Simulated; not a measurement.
# MgRb2H4, a composed functional: a self-consistent calculation at fixed positions

Program: an electronic-structure code (development build), plane waves with its own PAW datasets. The cell is a known structure type with other elements put in, at an estimated volume. It was generated, and needn't be a real material.

## Input

Lengths are in Å, energies in eV and positions fractional. Keys for the starting density, mixing and convergence are left out.

```yaml
crystal:
  lattice:
    - [0.0, 4.247902, 0.0]
    - [4.247902, 0.0, 0.0]
    - [2.123951, 2.123951, -7.152686]
  atoms:
    - { symbol: Mg, position: [0.0, 0.0, 0.0] }
    - { symbol: Rb, position: [0.3513, 0.3513, 0.2974] }
    - { symbol: Rb, position: [0.6487, 0.6487, 0.7026] }
    - { symbol: H, position: [0.1472, 0.1472, 0.7056] }
    - { symbol: H, position: [0.8528, 0.8528, 0.2944] }
    - { symbol: H, position: [0.5, 0.0, 0.0] }
    - { symbol: H, position: [0.0, 0.5, 0.0] }
kpoints:
  mp_grid: { grid: [5, 5, 3], shift: [0.5, 0.5, 0.0] }
magnetization:
  spin_polarized: false
scf:
  occupations: { method: fermi_dirac, width: 0.0714 }
  lower_state_search: "off"
hamiltonian:
  pseudopotentials: { kind: paw }
  xc:
    exchange: { pbe: { weight: 1.0, kappa: 1.034, mu: 0.2261 } }
    correlation: pbe
basis:
  ecutwfc: 420
```

## Result

- Free energy: -8539.7090 eV per cell, -1219.9584 eV per atom (its zero depends on the PAW datasets)
- Energy extrapolated to zero smearing: -8539.7090 eV per cell
- Valence electrons: 32
- k-points at the start of the run: 24
- Spin: not polarised

Electrons near each atom are the smooth valence density's integral over a sphere (radii in Å: Mg 1.40, Rb 1.40, H 0.66). The spheres may overlap, only waves up to 11 Å⁻¹ are summed, and the values aren't ionic charges.

| Atom | Electrons |
|---|---|
| Mg 1 | 8.84 |
| Rb 2 | 7.48 |
| Rb 3 | 7.48 |
| H 4 | 0.63 |
| H 5 | 0.63 |
| H 6 | 0.64 |
| H 7 | 0.64 |

Long-wave Fourier components of the smooth valence density, as the integral over the cell of the density times exp(-iG·r), in electrons:

| h k l | d, Å | Re | Im |
|---|---|---|---|
| 0 0 1 | 7.153 | 6.23 | 0.00 |
| 0 1 0 | 4.072 | 2.37 | 0.00 |
| 0 1 1 | 4.072 | 2.37 | 0.00 |
| 1 0 0 | 4.072 | 2.37 | 0.00 |
| 1 0 1 | 4.072 | 2.37 | 0.00 |
| 0 0 2 | 3.576 | -0.71 | 0.00 |
| 0 1 2 | 3.172 | 14.0 | 0.00 |
| 0 1 -1 | 3.172 | 14.0 | 0.00 |
| 1 0 2 | 3.172 | 14.0 | 0.00 |
| 1 0 -1 | 3.172 | 14.0 | 0.00 |
| 1 1 1 | 3.004 | 15.5 | 0.00 |
| 1 -1 0 | 3.004 | 15.5 | 0.00 |
| 1 1 0 | 2.769 | 2.62 | 0.00 |
| 1 1 2 | 2.769 | 2.62 | 0.00 |

This state isn't known to be the ground state.
